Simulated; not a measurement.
# CrF6Mg, r2SCAN: a self-consistent calculation at fixed positions

Program: an electronic-structure code (development build), plane waves with its own PAW datasets. The cell matches entry 1525281 of the Crystallography Open Database, at 1.045 times its volume per atom.

## Input

Lengths are in Å, energies in eV and positions fractional. Keys for the starting density, mixing and convergence are left out.

```yaml
crystal:
  lattice:
    - [2.58280185, 1.4911863, 4.44519933]
    - [-2.58280185, 1.4911863, 4.44519933]
    - [0.0, -2.98236246, 4.44519933]
  atoms:
    - { symbol: Cr, position: [0.0, 0.0, 0.0] }
    - { symbol: F, position: [0.245, 0.655, 0.86] }
    - { symbol: F, position: [0.86, 0.245, 0.655] }
    - { symbol: F, position: [0.655, 0.86, 0.245] }
    - { symbol: F, position: [0.755, 0.345, 0.14] }
    - { symbol: F, position: [0.14, 0.755, 0.345] }
    - { symbol: F, position: [0.345, 0.14, 0.755] }
    - { symbol: Mg, position: [0.5, 0.5, 0.5] }
kpoints:
  mp_grid: { grid: [4, 4, 4], shift: [0.0, 0.0, 0.0] }
magnetization:
  spin_polarized: true
scf:
  occupations: { method: methfessel_paxton, width: 0.0431 }
hamiltonian:
  pseudopotentials: { kind: paw }
  xc: r2scan
basis:
  ecutwfc: 500
```

## Result

- Free energy: -10175.3825 eV per cell, -1271.9228 eV per atom (its zero depends on the PAW datasets)
- Energy extrapolated to zero smearing: -10175.3825 eV per cell
- Valence electrons: 66
- k-points at the start of the run: 14
- Spin: collinear
- Total spin moment of the cell: about 2.0 μB

Electrons near each atom are the smooth valence density's integral over a sphere (radii in Å: Cr 1.40, F 0.96, Mg 1.40). The spheres may overlap, only waves up to 11 Å⁻¹ are summed, and the values aren't ionic charges. The spin moments are the program's own, from other spheres that don't overlap.

| Atom | Electrons | Spin moment, μB |
|---|---|---|
| Cr 1 | 14.40 | 1.69 |
| F 2 | 6.74 | 0.00 |
| F 3 | 6.74 | 0.00 |
| F 4 | 6.74 | 0.00 |
| F 5 | 6.74 | 0.00 |
| F 6 | 6.74 | 0.00 |
| F 7 | 6.74 | 0.00 |
| Mg 8 | 9.77 | 0.00 |

Long-wave Fourier components of the smooth valence density, as its integral over the cell times exp(-iG·r), in electrons:

| h k l | d, Å | Re | Im |
|---|---|---|---|
| 1 1 1 | 4.445 | 5.29 | 0.00 |
| 1 0 0 | 4.241 | 4.12 | 0.00 |
| 0 0 1 | 4.241 | 4.12 | 0.00 |
| 0 1 0 | 4.241 | 4.12 | 0.00 |
| 1 0 1 | 3.715 | 24.9 | 0.00 |
| 0 1 1 | 3.715 | 24.9 | 0.00 |
| 1 1 0 | 3.715 | 24.9 | 0.00 |
| 1 1 2 | 2.673 | 9.05 | 0.00 |
| 2 1 1 | 2.673 | 9.05 | 0.00 |
| 1 2 1 | 2.673 | 9.05 | 0.00 |
| 1 0 -1 | 2.583 | 1.61 | 0.00 |
| 1 -1 0 | 2.583 | 1.61 | 0.00 |
| 0 1 -1 | 2.583 | 1.61 | 0.00 |
| 2 1 2 | 2.291 | 0.93 | 0.00 |

This state isn't known to be the ground state.
